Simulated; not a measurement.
# Cl4Be2, r2SCAN: a self-consistent calculation at fixed positions

Program: an electronic-structure code (development build), plane waves with its own PAW datasets. The cell is disordered. It was generated, and needn't be a real material.

## Input

Lengths are in Å, energies in eV and positions fractional. Keys for the starting density, mixing and convergence are left out.

```yaml
crystal:
  lattice:
    - [4.951459, 0.787834, 0.410149]
    - [-0.524097, 4.876802, 0.987795]
    - [0.655919, 0.408113, 6.359889]
  atoms:
    - { symbol: Cl, position: [0.417323, 0.003147, 0.636692] }
    - { symbol: Cl, position: [0.871628, 0.807009, 0.868679] }
    - { symbol: Cl, position: [0.193984, 0.30127, 0.973085] }
    - { symbol: Cl, position: [0.878464, 0.391662, 0.598495] }
    - { symbol: Be, position: [0.652918, 0.125967, 0.18524] }
    - { symbol: Be, position: [0.244585, 0.719958, 0.21645] }
kpoints:
  mp_grid: { grid: [4, 4, 3], shift: [0.5, 0.0, 0.0] }
magnetization:
  spin_polarized: false
scf:
  occupations: { method: fermi_dirac }
  lower_state_search: "off"
hamiltonian:
  pseudopotentials: { kind: paw }
  xc: r2scan
basis:
  ecutwfc: 500
```

## Result

- Free energy: -4516.8763 eV per cell, -752.8127 eV per atom (its zero depends on the PAW datasets)
- Energy extrapolated to zero smearing: -4516.8266 eV per cell
- Valence electrons: 32
- k-points at the start of the run: 24
- Spin: not polarised

Electrons near each atom are the smooth valence density's integral over a sphere (radii in Å: Cl 1.28, Be 1.31). The spheres may overlap, only waves up to 11 Å⁻¹ are summed, and the values aren't ionic charges.

| Atom | Electrons |
|---|---|
| Cl 1 | 6.02 |
| Cl 2 | 6.02 |
| Cl 3 | 6.02 |
| Cl 4 | 6.04 |
| Be 5 | 0.75 |
| Be 6 | 0.76 |

Long-wave Fourier components of the smooth valence density, as the integral over the cell of the density times exp(-iG·r), in electrons:

| h k l | d, Å | Re | Im |
|---|---|---|---|
| 0 0 1 | 6.104 | 1.68 | 11.2 |
| 1 0 0 | 4.936 | 4.34 | -0.27 |
| 0 1 0 | 4.847 | 1.84 | -3.27 |
| 0 1 1 | 4.336 | -0.76 | 3.37 |
| 1 0 1 | 4.232 | 1.56 | -1.33 |
| 1 0 -1 | 3.537 | 5.14 | -4.33 |
| 1 1 1 | 3.523 | -0.80 | 2.03 |
| 1 1 0 | 3.492 | -9.97 | -2.16 |
| 1 -1 0 | 3.426 | -1.39 | -1.34 |
| 0 1 -1 | 3.418 | 0.31 | -0.79 |
| 0 0 2 | 3.052 | 3.62 | -2.61 |
| 1 -1 -1 | 3.045 | 7.45 | 3.62 |
| 1 -1 1 | 2.934 | 11.4 | 1.62 |
| 0 1 2 | 2.917 | -6.56 | -4.11 |

This state isn't known to be the ground state.
